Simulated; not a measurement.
# Cd2SmH2Mg, PBE: a self-consistent calculation at fixed positions

Program: an electronic-structure code (development build), plane waves with its own PAW datasets. The cell is a crystal's, with a point defect. It was generated, and needn't be a real material.

## Input

Lengths are in Å, energies in eV and positions fractional. Keys for the starting density, mixing and convergence are left out.

```yaml
crystal:
  lattice:
    - [0.092281, 4.534819, -0.04809]
    - [4.335903, 0.092281, 0.066535]
    - [2.135303, 2.370496, -5.047241]
  atoms:
    - { symbol: Cd, position: [0.743397, 0.249282, 0.510207] }
    - { symbol: Cd, position: [0.247675, 0.757868, 0.493643] }
    - { symbol: Sm, position: [0.993699, 0.98546, 0.997927] }
    - { symbol: H, position: [0.36982, 0.386074, 0.241847] }
    - { symbol: H, position: [0.623131, 0.621712, 0.760392] }
    - { symbol: Mg, position: [0.570917, 0.567796, 0.970031] }
kpoints:
  mp_grid: { grid: [5, 5, 4], shift: [0.5, 0.0, 0.0] }
magnetization:
  spin_polarized: false
scf:
  occupations: { method: fermi_dirac }
  lower_state_search: "off"
hamiltonian:
  pseudopotentials: { kind: paw }
  xc: pbe
basis:
  ecutwfc: 420
```

## Result

- Free energy: -26697.1089 eV per cell, -4449.5181 eV per atom (its zero depends on the PAW datasets)
- Energy extrapolated to zero smearing: -26696.6675 eV per cell
- Valence electrons: 68
- k-points at the start of the run: 51
- Spin: not polarised

Electrons near each atom are the smooth valence density's integral over a sphere (radii in Å: Cd 1.40, Sm 1.40, H 0.66, Mg 1.40). The spheres may overlap, only waves up to 11 Å⁻¹ are summed, and the values aren't ionic charges.

| Atom | Electrons |
|---|---|
| Cd 1 | 18.76 |
| Cd 2 | 18.76 |
| Sm 3 | 13.75 |
| H 4 | 0.69 |
| H 5 | 0.90 |
| Mg 6 | 10.11 |

Long-wave Fourier components of the smooth valence density, as its integral over the cell times exp(-iG·r), in electrons:

| h k l | d, Å | Re | Im |
|---|---|---|---|
| 0 0 1 | 5.054 | -13.3 | 2.20 |
| 1 0 1 | 4.170 | 0.79 | 2.61 |
| 1 0 0 | 4.100 | 2.13 | 3.91 |
| 0 1 0 | 4.028 | 3.18 | 4.35 |
| 0 1 1 | 3.937 | 2.52 | 3.00 |
| 1 1 1 | 3.199 | -11.9 | -3.10 |
| 1 -1 0 | 3.067 | -9.84 | -1.91 |
| 1 0 2 | 2.734 | 4.30 | 1.01 |
| 1 1 0 | 2.712 | 37.1 | -4.04 |
| 0 1 -1 | 2.701 | 1.25 | 4.51 |
| 1 1 2 | 2.694 | 38.5 | -2.41 |
| 1 0 -1 | 2.675 | 4.91 | 4.27 |
| 1 -1 1 | 2.667 | 39.0 | 1.81 |
| 0 1 2 | 2.620 | -0.02 | 1.27 |

This state isn't known to be the ground state.
